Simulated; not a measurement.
# As11Pb3, PBE: a self-consistent calculation at fixed positions

Program: an electronic-structure code (development build), plane waves with its own PAW datasets. The cell is a slab in vacuum. It was generated, and needn't be a real material.

## Input

Lengths are in Å, energies in eV and positions fractional. Keys for the starting density, mixing and convergence are left out.

```yaml
crystal:
  lattice:
    - [7.095597, 0.0, 0.0]
    - [3.29577, 7.300393, 0.0]
    - [0.0, 0.0, 24.25645275]
  atoms:
    - { symbol: As, position: [0.617582, 0.819978, 0.42954803] }
    - { symbol: As, position: [0.67078, 0.553344, 0.57626495] }
    - { symbol: As, position: [0.532147, 0.776697, 0.63694723] }
    - { symbol: As, position: [0.371506, 0.111496, 0.48941047] }
    - { symbol: Pb, position: [0.166789, 0.003823, 0.56676126] }
    - { symbol: As, position: [0.123282, 0.267569, 0.43127419] }
    - { symbol: As, position: [0.334635, 0.775848, 0.42977188] }
    - { symbol: As, position: [0.457789, 0.494181, 0.55469124] }
    - { symbol: Pb, position: [0.96854, 0.567887, 0.47972727] }
    - { symbol: Pb, position: [0.978138, 0.03541, 0.36305278] }
    - { symbol: As, position: [0.536823, 0.450127, 0.39618048] }
    - { symbol: As, position: [0.647045, 0.193679, 0.4788224] }
    - { symbol: As, position: [0.157068, 0.726636, 0.50914755] }
    - { symbol: As, position: [0.96252, 0.323466, 0.6275075] }
kpoints:
  mp_grid: { grid: [3, 3, 1], shift: [0.5, 0.0, 0.0] }
magnetization:
  spin_polarized: false
scf:
  occupations: { method: fermi_dirac }
hamiltonian:
  pseudopotentials: { kind: paw }
  xc: pbe
basis:
  ecutwfc: 420
efield:
  axis: 3
  dipole_correction: true
```

## Result

- Free energy: -89123.7529 eV per cell, -6365.9823 eV per atom (its zero depends on the PAW datasets)
- Energy extrapolated to zero smearing: -89123.6067 eV per cell
- Valence electrons: 207
- k-points at the start of the run: 5
- Spin: not polarised

Electrons near each atom are the smooth valence density's integral over a sphere (radii in Å: As 1.40, Pb 1.40). The spheres may overlap, only waves up to 11 Å⁻¹ are summed, and the values aren't ionic charges.

| Atom | Electrons |
|---|---|
| As 1 | 14.12 |
| As 2 | 15.20 |
| As 3 | 13.97 |
| As 4 | 14.37 |
| Pb 5 | 12.05 |
| As 6 | 14.23 |
| As 7 | 14.31 |
| As 8 | 14.95 |
| Pb 9 | 12.31 |
| Pb 10 | 11.85 |
| As 11 | 13.74 |
| As 12 | 13.88 |
| As 13 | 14.42 |
| As 14 | 13.78 |

Long-wave Fourier components of the smooth valence density, as its integral over the cell times exp(-iG·r), in electrons:

| h k l | d, Å | Re | Im |
|---|---|---|---|
| 0 0 1 | 24.256 | -179 | -2.82 |
| 0 0 2 | 12.128 | 111 | 8.28 |
| 0 0 3 | 8.085 | -37.4 | -16.2 |
| 0 1 0 | 7.300 | -11.0 | 7.17 |
| 0 1 1 | 6.991 | 5.78 | -18.5 |
| 0 1 -1 | 6.991 | 15.6 | 5.79 |
| 1 0 0 | 6.467 | -20.8 | -11.3 |
| 1 1 0 | 6.294 | 17.7 | -45.9 |
| 0 1 2 | 6.255 | -2.50 | 22.1 |
| 0 1 -2 | 6.255 | -14.6 | -13.7 |
| 1 0 1 | 6.249 | 15.1 | 10.9 |
| 1 0 -1 | 6.249 | 24.4 | 16.0 |
| 1 1 1 | 6.092 | 6.29 | 25.2 |
| 1 1 -1 | 6.092 | -32.6 | 41.0 |

This state isn't known to be the ground state.
